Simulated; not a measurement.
# FCsSe2, r2SCAN0: a self-consistent calculation at fixed positions

Program: an electronic-structure code (development build), plane waves with its own PAW datasets. The cell is a known structure type with other elements put in, at an estimated volume. It was generated, and needn't be a real material.

## Input

Lengths are in Å, energies in eV and positions fractional. Keys for the starting density, mixing and convergence are left out.

```yaml
crystal:
  lattice:
    - [2.01979, 3.498372, 0.0]
    - [-2.01979, 3.498372, 0.0]
    - [0.0, -2.332248, 7.358404]
  atoms:
    - { symbol: F, position: [0.5, 0.5, 0.5] }
    - { symbol: Cs, position: [0.0, 0.0, 0.0] }
    - { symbol: Se, position: [0.2656, 0.2656, 0.7968] }
    - { symbol: Se, position: [0.7344, 0.7344, 0.2032] }
kpoints:
  mp_grid: { grid: [3, 3, 2], shift: [0, 0, 0] }
magnetization:
  spin_polarized: false
scf:
  occupations: { method: fermi_dirac }
hamiltonian:
  pseudopotentials: { kind: paw }
  xc: r2scan0
basis:
  ecutwfc: 500
```

## Result

The hybrid ran on the mesh above. Its free energy and density were then corrected to a 5×5×3 mesh, by adding the change that an r2SCAN run showed between the two meshes.

- Free energy: -17441.6103 eV per cell, -4360.4026 eV per atom (its zero depends on the PAW datasets)
- Valence electrons: 48
- k-points at the start of the run: 8
- Spin: not polarised

Electrons near each atom are the smooth valence density's integral over a sphere (radii in Å: F 0.96, Cs 1.40, Se 1.40). The spheres may overlap, only waves up to 11 Å⁻¹ are summed, and the values aren't ionic charges.

| Atom | Electrons |
|---|---|
| F 1 | 6.57 |
| Cs 2 | 6.87 |
| Se 3 | 14.79 |
| Se 4 | 14.79 |

Long-wave Fourier components of the smooth valence density, as its integral over the cell times exp(-iG·r), in electrons:

| h k l | d, Å | Re | Im |
|---|---|---|---|
| 0 0 1 | 7.358 | 8.81 | 0.00 |
| 0 0 2 | 3.679 | -9.56 | 0.00 |
| 0 1 0 | 3.455 | -4.57 | 0.00 |
| 1 0 0 | 3.455 | -4.57 | 0.00 |
| 1 1 -1 | 3.455 | -4.53 | 0.00 |
| 0 1 -1 | 3.335 | -13.3 | 0.00 |
| 1 0 -1 | 3.335 | -13.3 | 0.00 |
| 1 1 0 | 3.335 | -13.3 | 0.00 |
| 0 1 1 | 2.955 | 28.1 | 0.00 |
| 1 0 1 | 2.955 | 28.1 | 0.00 |
| 1 1 -2 | 2.955 | 27.9 | 0.00 |
| 0 1 -2 | 2.742 | -12.6 | 0.00 |
| 1 0 -2 | 2.742 | -12.6 | 0.00 |
| 1 1 1 | 2.742 | -12.7 | 0.00 |

This state isn't known to be the ground state.
